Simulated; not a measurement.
# Fe7B2Ho2, r2SCAN +U: a self-consistent calculation at fixed positions

Program: an electronic-structure code (development build), plane waves with its own PAW datasets. The cell is a crystal's, with a point defect. It was generated, and needn't be a real material.

## Input

Lengths are in Å, energies in eV and positions fractional. Keys for the starting density, mixing and convergence are left out.

```yaml
crystal:
  lattice:
    - [4.908038, 0.028062, -0.132]
    - [-2.429716, 4.248282, -0.018265]
    - [-0.184387, -0.135917, 7.114677]
  atoms:
    - { symbol: Fe, position: [0.519064, 0.004006, 0.205163] }
    - { symbol: Fe, position: [0.505435, 0.499243, 0.199494] }
    - { symbol: Fe, position: [0.006694, 0.469542, 0.22247] }
    - { symbol: Fe, position: [0.022881, 0.527671, 0.791187] }
    - { symbol: Fe, position: [0.491526, 0.496015, 0.817962] }
    - { symbol: Fe, position: [0.535143, 0.062576, 0.783561] }
    - { symbol: Fe, position: [0.651842, 0.379746, 0.536606] }
    - { symbol: B, position: [0.384332, 0.655224, 0.021136] }
    - { symbol: B, position: [0.667338, 0.326049, 0.040307] }
    - { symbol: Ho, position: [0.056358, 0.061238, 0.478581] }
    - { symbol: Ho, position: [0.988599, 0.989248, 0.97809] }
kpoints:
  mp_grid: { grid: [4, 4, 3], shift: [0.0, 0.0, 0.0] }
magnetization:
  spin_polarized: false
scf:
  occupations: { method: fermi_dirac }
hamiltonian:
  pseudopotentials: { kind: paw }
  xc: r2scan
  hubbard:
    projectors: all-electron-ortho-atomic
    sites:
      - { species: Fe, l: d, u_eff: 6.82 }
      - { species: Ho, l: f, u_eff: 6.67 }
basis:
  ecutwfc: 500
```

## Result

- Free energy: -54319.7682 eV per cell, -4938.1607 eV per atom (its zero depends on the PAW datasets)
- Energy extrapolated to zero smearing: -54319.6556 eV per cell
- Valence electrons: 160
- k-points at the start of the run: 26
- Spin: not polarised

Electrons near each atom are the smooth valence density's integral over a sphere (radii in Å: Fe 1.40, B 1.15, Ho 1.40). The spheres may overlap, only waves up to 11 Å⁻¹ are summed, and the values aren't ionic charges.

| Atom | Electrons |
|---|---|
| Fe 1 | 16.40 |
| Fe 2 | 16.79 |
| Fe 3 | 16.20 |
| Fe 4 | 16.07 |
| Fe 5 | 16.59 |
| Fe 6 | 16.15 |
| Fe 7 | 15.84 |
| B 8 | 3.70 |
| B 9 | 3.65 |
| Ho 10 | 18.86 |
| Ho 11 | 19.04 |

Eigenvalues of the Hubbard occupation matrices (for one spin):

- Fe 1 3d: 0.08 0.62 0.88 0.91 0.94
- Fe 2 3d: 0.16 0.65 0.86 0.87 0.93
- Fe 3 3d: 0.09 0.57 0.90 0.91 0.95
- Fe 4 3d: 0.06 0.59 0.91 0.94 0.95
- Fe 5 3d: 0.15 0.62 0.85 0.90 0.94
- Fe 6 3d: 0.10 0.49 0.93 0.94 0.95
- Fe 7 3d: 0.15 0.31 0.96 0.96 0.97
- Ho 10 4f: 0.01 0.07 1.00 1.00 1.00 1.00 1.00
- Ho 11 4f: 0.01 0.05 1.00 1.00 1.00 1.00 1.00

Long-wave Fourier components of the smooth valence density, as its integral over the cell times exp(-iG·r), in electrons:

| h k l | d, Å | Re | Im |
|---|---|---|---|
| 0 0 1 | 7.103 | 15.2 | 1.85 |
| 1 0 0 | 4.268 | -5.29 | 8.62 |
| 0 1 0 | 4.260 | -7.89 | -20.5 |
| 1 -1 0 | 4.231 | 3.29 | -10.8 |
| 1 0 -1 | 3.768 | -2.22 | -2.24 |
| 0 1 -1 | 3.717 | -1.50 | 15.7 |
| 1 -1 -1 | 3.678 | -10.3 | 13.2 |
| 1 -1 1 | 3.594 | 6.81 | 11.6 |
| 0 1 1 | 3.593 | 0.70 | 12.2 |
| 1 0 1 | 3.558 | -5.96 | -3.84 |
| 0 0 2 | 3.552 | -20.0 | 3.51 |
| 1 0 -2 | 2.821 | 25.6 | -8.26 |
| 0 1 -2 | 2.781 | 34.9 | -11.0 |
| 1 -1 -2 | 2.756 | 48.0 | -19.0 |

A later search on this cell and these settings reached a state 5.2 meV per atom lower, so the state above isn't the ground state.
